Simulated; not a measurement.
# Cd2Er4S8, PBE: a self-consistent calculation at fixed positions

Program: an electronic-structure code (development build), plane waves with its own PAW datasets. The cell is a known structure type with other elements put in, then strained and with its atoms displaced. It was generated, and needn't be a real material.

## Input

Lengths are in Å, energies in eV and positions fractional. Keys for the starting density, mixing and convergence are left out.

```yaml
crystal:
  lattice:
    - [0.37064, 5.766887, 5.649696]
    - [5.502344, 0.292179, 5.728157]
    - [5.465751, 5.808755, 0.328773]
  atoms:
    - { symbol: Cd, position: [0.99896, 0.99768, 0.997412] }
    - { symbol: Cd, position: [0.253922, 0.23649, 0.244262] }
    - { symbol: Er, position: [0.613841, 0.621786, 0.62553] }
    - { symbol: Er, position: [0.117404, 0.63689, 0.632695] }
    - { symbol: Er, position: [0.633717, 0.614817, 0.115688] }
    - { symbol: Er, position: [0.623614, 0.129171, 0.64911] }
    - { symbol: S, position: [0.382294, 0.377749, 0.390099] }
    - { symbol: S, position: [0.40514, 0.865471, 0.881816] }
    - { symbol: S, position: [0.369602, 0.38595, 0.850615] }
    - { symbol: S, position: [0.867273, 0.415331, 0.879962] }
    - { symbol: S, position: [0.838242, 0.392871, 0.372409] }
    - { symbol: S, position: [0.871165, 0.858955, 0.876913] }
    - { symbol: S, position: [0.383551, 0.830574, 0.40321] }
    - { symbol: S, position: [0.878311, 0.862649, 0.413536] }
kpoints:
  mp_grid: { grid: [3, 3, 3], shift: [0.5, 0.0, 0.0] }
magnetization:
  spin_polarized: false
scf:
  occupations: { method: fermi_dirac }
  lower_state_search: "off"
hamiltonian:
  pseudopotentials: { kind: paw }
  xc: pbe
basis:
  ecutwfc: 420
```

## Result

- Free energy: -72087.9114 eV per cell, -5149.1365 eV per atom (its zero depends on the PAW datasets)
- Energy extrapolated to zero smearing: -72086.8632 eV per cell
- Valence electrons: 176
- k-points at the start of the run: 14
- Spin: not polarised

Electrons near each atom are the smooth valence density's integral over a sphere (radii in Å: Cd 1.40, Er 1.40, S 1.32). The spheres may overlap, only waves up to 11 Å⁻¹ are summed, and the values aren't ionic charges.

| Atom | Electrons |
|---|---|
| Cd 1 | 18.65 |
| Cd 2 | 18.68 |
| Er 3 | 20.04 |
| Er 4 | 20.23 |
| Er 5 | 20.28 |
| Er 6 | 20.14 |
| S 7 | 5.31 |
| S 8 | 5.42 |
| S 9 | 5.53 |
| S 10 | 5.52 |
| S 11 | 5.46 |
| S 12 | 5.46 |
| S 13 | 5.47 |
| S 14 | 5.38 |

Long-wave Fourier components of the smooth valence density, as its integral over the cell times exp(-iG·r), in electrons:

| h k l | d, Å | Re | Im |
|---|---|---|---|
| 1 1 1 | 6.715 | -19.5 | -9.51 |
| 0 1 0 | 6.264 | -12.1 | 12.9 |
| 0 0 1 | 6.198 | -7.15 | 15.5 |
| 1 0 0 | 6.124 | -11.6 | 11.9 |
| 1 0 1 | 5.630 | -0.12 | 0.80 |
| 1 1 0 | 5.509 | 2.39 | -0.35 |
| 0 1 1 | 5.281 | -1.60 | -1.57 |
| 2 1 1 | 4.022 | 31.7 | -3.63 |
| 1 1 2 | 3.970 | 30.5 | -8.73 |
| 1 2 1 | 3.960 | 31.7 | 4.64 |
| 0 1 -1 | 3.859 | 31.5 | -2.06 |
| 1 -1 0 | 3.744 | 30.9 | -6.12 |
| 1 0 -1 | 3.680 | 30.2 | 3.47 |
| 2 1 2 | 3.493 | 41.7 | -28.8 |

This state isn't known to be the ground state.
